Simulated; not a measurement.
# SrBi2Rh6, r2SCAN: a self-consistent calculation at fixed positions

Program: an electronic-structure code (development build), plane waves with its own PAW datasets. The cell is a known structure type with other elements put in, at an estimated volume. It was generated, and needn't be a real material.

## Input

Lengths are in Å, energies in eV and positions fractional. Keys for the starting density, mixing and convergence are left out.

```yaml
crystal:
  lattice:
    - [2.95561, 5.119267, 0.0]
    - [-2.95561, 5.119267, 0.0]
    - [0.0, 0.0, 5.697202]
  atoms:
    - { symbol: Sr, position: [0.0, 0.0, 0.0] }
    - { symbol: Bi, position: [0.33333, 0.33334, 0.5] }
    - { symbol: Bi, position: [0.66667, 0.66666, 0.5] }
    - { symbol: Rh, position: [0.6278, 0.3722, 0.2764] }
    - { symbol: Rh, position: [0.0, 0.6278, 0.2764] }
    - { symbol: Rh, position: [0.3722, 0.0, 0.2764] }
    - { symbol: Rh, position: [0.0, 0.3722, 0.7236] }
    - { symbol: Rh, position: [0.3722, 0.6278, 0.7236] }
    - { symbol: Rh, position: [0.6278, 0.0, 0.7236] }
kpoints:
  mp_grid: { grid: [4, 4, 3], shift: [0.0, 0.0, 0.0] }
magnetization:
  spin_polarized: false
scf:
  occupations: { method: fermi_dirac }
  lower_state_search: "off"
hamiltonian:
  pseudopotentials: { kind: paw }
  xc: r2scan
basis:
  ecutwfc: 500
```

## Result

- Free energy: -66850.4771 eV per cell, -7427.8308 eV per atom (its zero depends on the PAW datasets)
- Energy extrapolated to zero smearing: -66850.4005 eV per cell
- Valence electrons: 142
- k-points at the start of the run: 9
- Spin: not polarised

Electrons near each atom are the smooth valence density's integral over a sphere (radii in Å: Sr 1.40, Bi 1.40, Rh 1.40). The spheres may overlap, only waves up to 11 Å⁻¹ are summed, and the values aren't ionic charges.

| Atom | Electrons |
|---|---|
| Sr 1 | 8.41 |
| Bi 2 | 14.51 |
| Bi 3 | 14.51 |
| Rh 4 | 16.79 |
| Rh 5 | 16.79 |
| Rh 6 | 16.79 |
| Rh 7 | 16.79 |
| Rh 8 | 16.79 |
| Rh 9 | 16.79 |

Long-wave Fourier components of the smooth valence density, as its integral over the cell times exp(-iG·r), in electrons:

| h k l | d, Å | Re | Im |
|---|---|---|---|
| 0 0 1 | 5.697 | -31.6 | 0.00 |
| 0 1 0 | 5.119 | -15.7 | 0.00 |
| 1 0 0 | 5.119 | -15.7 | 0.00 |
| 1 1 0 | 5.119 | -15.7 | 0.00 |
| 0 1 1 | 3.808 | 17.3 | 0.00 |
| 0 1 -1 | 3.808 | 17.3 | 0.00 |
| 1 0 1 | 3.808 | 17.3 | 0.00 |
| 1 0 -1 | 3.808 | 17.3 | 0.00 |
| 1 1 1 | 3.808 | 17.3 | 0.00 |
| 1 1 -1 | 3.808 | 17.3 | 0.00 |
| 1 2 0 | 2.956 | -10.3 | 0.00 |
| 1 -1 0 | 2.956 | -10.3 | 0.00 |
| 2 1 0 | 2.956 | -10.3 | 0.00 |
| 0 0 2 | 2.849 | -39.2 | 0.00 |

This state isn't known to be the ground state.
